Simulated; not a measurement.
# Se2LuTe, r2SCAN: a self-consistent calculation at fixed positions

Program: an electronic-structure code (development build), plane waves with its own PAW datasets. The cell is a known structure type with other elements put in, at an estimated volume, with no exact symmetry. It was generated, and needn't be a real material.

## Input

Lengths are in Å, energies in eV and positions fractional. Keys for the starting density, mixing and convergence are left out.

```yaml
crystal:
  lattice:
    - [4.06103927, -0.02089321, 0.02137945]
    - [-2.04861397, 3.54871994, -0.01771366]
    - [0.05281681, -2.37430511, 7.76431072]
  atoms:
    - { symbol: Se, position: [0.202855, 0.447989, 0.690551] }
    - { symbol: Se, position: [0.760918, 0.5458, 0.30053] }
    - { symbol: Lu, position: [0.503853, 0.042768, 0.492176] }
    - { symbol: Te, position: [0.99466, 0.003727, 0.008351] }
kpoints:
  mp_grid: { grid: [5, 5, 3], shift: [0.5, 0.5, 0.5] }
magnetization:
  spin_polarized: false
scf:
  occupations: { method: fermi_dirac }
  lower_state_search: "off"
hamiltonian:
  pseudopotentials: { kind: paw }
  xc: r2scan
basis:
  ecutwfc: 500
```

## Result

- Free energy: -32697.7937 eV per cell, -8174.4484 eV per atom (its zero depends on the PAW datasets)
- Energy extrapolated to zero smearing: -32697.7087 eV per cell
- Valence electrons: 73
- k-points at the start of the run: 38
- Spin: not polarised

Electrons near each atom are the smooth valence density's integral over a sphere (radii in Å: Se 1.40, Lu 1.40, Te 1.40). The spheres may overlap, only waves up to 11 Å⁻¹ are summed, and the values aren't ionic charges.

| Atom | Electrons |
|---|---|
| Se 1 | 15.07 |
| Se 2 | 15.09 |
| Lu 3 | 22.84 |
| Te 4 | 13.80 |

Long-wave Fourier components of the smooth valence density, as its integral over the cell times exp(-iG·r), in electrons:

| h k l | d, Å | Re | Im |
|---|---|---|---|
| 0 0 1 | 7.759 | -18.8 | -2.16 |
| 0 0 2 | 3.880 | 11.3 | -0.36 |
| 0 1 -1 | 3.500 | -6.23 | 6.12 |
| 1 -1 0 | 3.492 | -4.56 | -3.61 |
| 1 0 0 | 3.471 | -3.76 | 1.29 |
| 1 -1 1 | 3.395 | 4.97 | 2.55 |
| 0 1 0 | 3.381 | 5.44 | -5.56 |
| 1 0 -1 | 3.351 | 5.27 | -2.45 |
| 0 1 -2 | 3.029 | 45.8 | -6.16 |
| 1 0 1 | 3.013 | 45.2 | 2.91 |
| 1 -1 -1 | 3.008 | 45.5 | 5.64 |
| 1 -1 2 | 2.832 | 4.42 | -4.32 |
| 0 1 1 | 2.812 | 5.37 | 3.57 |
| 1 0 -2 | 2.791 | 2.50 | 3.82 |

This state isn't known to be the ground state.
